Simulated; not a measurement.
# Bi4Cr4O12, PBE +U: a self-consistent calculation at fixed positions

Program: an electronic-structure code (development build), plane waves with its own PAW datasets. The cell is a known structure type with other elements put in, at an estimated volume. It was generated, and needn't be a real material.

## Input

Lengths are in Å, energies in eV and positions fractional. Keys for the starting density, mixing and convergence are left out.

```yaml
crystal:
  lattice:
    - [2.84445699, 4.9267436, 0.0]
    - [-2.84445699, 4.9267436, 0.0]
    - [-5.68891398, 3.28448965, 9.43727991]
  atoms:
    - { symbol: Bi, position: [0.0, 0.0, 0.0] }
    - { symbol: Bi, position: [0.0, 0.0, 0.5] }
    - { symbol: Bi, position: [0.5, 0.0, 0.25] }
    - { symbol: Bi, position: [0.5, 0.0, 0.75] }
    - { symbol: Cr, position: [0.22084, 0.55832, 0.33126] }
    - { symbol: Cr, position: [0.22084, 0.55832, 0.83126] }
    - { symbol: Cr, position: [0.72084, 0.55832, 0.08126] }
    - { symbol: Cr, position: [0.72084, 0.55832, 0.58126] }
    - { symbol: O, position: [0.40019, 0.66452, 0.429185] }
    - { symbol: O, position: [0.40019, 0.66452, 0.929185] }
    - { symbol: O, position: [0.93529, 0.54182, 0.429185] }
    - { symbol: O, position: [0.93529, 0.54182, 0.929185] }
    - { symbol: O, position: [0.52289, 0.07692, 0.429185] }
    - { symbol: O, position: [0.52289, 0.07692, 0.929185] }
    - { symbol: O, position: [0.43529, 0.66452, 0.179185] }
    - { symbol: O, position: [0.43529, 0.66452, 0.679185] }
    - { symbol: O, position: [0.02289, 0.54182, 0.179185] }
    - { symbol: O, position: [0.02289, 0.54182, 0.679185] }
    - { symbol: O, position: [0.90019, 0.07692, 0.179185] }
    - { symbol: O, position: [0.90019, 0.07692, 0.679185] }
kpoints:
  mp_grid: { grid: [4, 5, 2], shift: [0.5, 0.5, 0.5] }
magnetization:
  spin_polarized: true
scf:
  occupations: { method: gaussian, width: 0.0137 }
hamiltonian:
  pseudopotentials: { kind: paw }
  xc: pbe
  hubbard:
    projectors: all-electron-ortho-atomic
    sites: [{ species: Cr, l: d, u_eff: 2.51 }]
basis:
  ecutwfc: 420
```

## Result

- Free energy: -69901.4033 eV per cell, -3495.0702 eV per atom (its zero depends on the PAW datasets)
- Energy extrapolated to zero smearing: -69901.4033 eV per cell
- Valence electrons: 188
- k-points at the start of the run: 20
- Spin: collinear
- Total spin moment of the cell: about 12.0 μB

Electrons near each atom are the smooth valence density's integral over a sphere (radii in Å: Bi 1.40, Cr 1.40, O 0.95). The spheres may overlap, only waves up to 11 Å⁻¹ are summed, and the values aren't ionic charges. The spin moments are the program's own, from other spheres that don't overlap.

| Atom | Electrons | Spin moment, μB |
|---|---|---|
| Bi 1 | 12.58 | 0.01 |
| Bi 2 | 12.58 | 0.01 |
| Bi 3 | 12.58 | 0.01 |
| Bi 4 | 12.58 | 0.01 |
| Cr 5 | 13.59 | 2.47 |
| Cr 6 | 13.59 | 2.47 |
| Cr 7 | 13.59 | 2.47 |
| Cr 8 | 13.59 | 2.47 |
| O 9 | 5.65 | -0.02 |
| O 10 | 5.65 | -0.02 |
| O 11 | 5.65 | -0.02 |
| O 12 | 5.65 | -0.02 |
| O 13 | 5.65 | -0.02 |
| O 14 | 5.65 | -0.02 |
| O 15 | 5.65 | -0.02 |
| O 16 | 5.65 | -0.02 |
| O 17 | 5.65 | -0.02 |
| O 18 | 5.65 | -0.02 |
| O 19 | 5.65 | -0.02 |
| O 20 | 5.65 | -0.02 |

Long-wave Fourier components of the smooth valence density, as its integral over the cell times exp(-iG·r), in electrons:

| h k l | d, Å | Re | Im |
|---|---|---|---|
| 0 1 0 | 4.044 | -12.5 | 29.0 |
| 1 0 -2 | 4.044 | -12.5 | 29.0 |
| 1 1 2 | 4.044 | -12.5 | -29.0 |
| 1 0 2 | 2.874 | 47.6 | 11.8 |
| 0 1 4 | 2.874 | 47.6 | 11.8 |
| 1 1 -2 | 2.874 | 47.6 | -11.8 |
| 1 -1 -2 | 2.845 | 46.0 | 0.00 |
| 2 1 0 | 2.845 | 46.0 | 0.00 |
| 1 2 2 | 2.845 | 46.0 | 0.00 |
| 1 -1 0 | 2.436 | -17.1 | 13.7 |
| 2 1 2 | 2.436 | 17.1 | -13.7 |
| 1 2 0 | 2.436 | 17.1 | 13.7 |
| 1 2 4 | 2.436 | -17.1 | 13.7 |
| 1 -1 -4 | 2.436 | 17.1 | 13.7 |

This state isn't known to be the ground state.
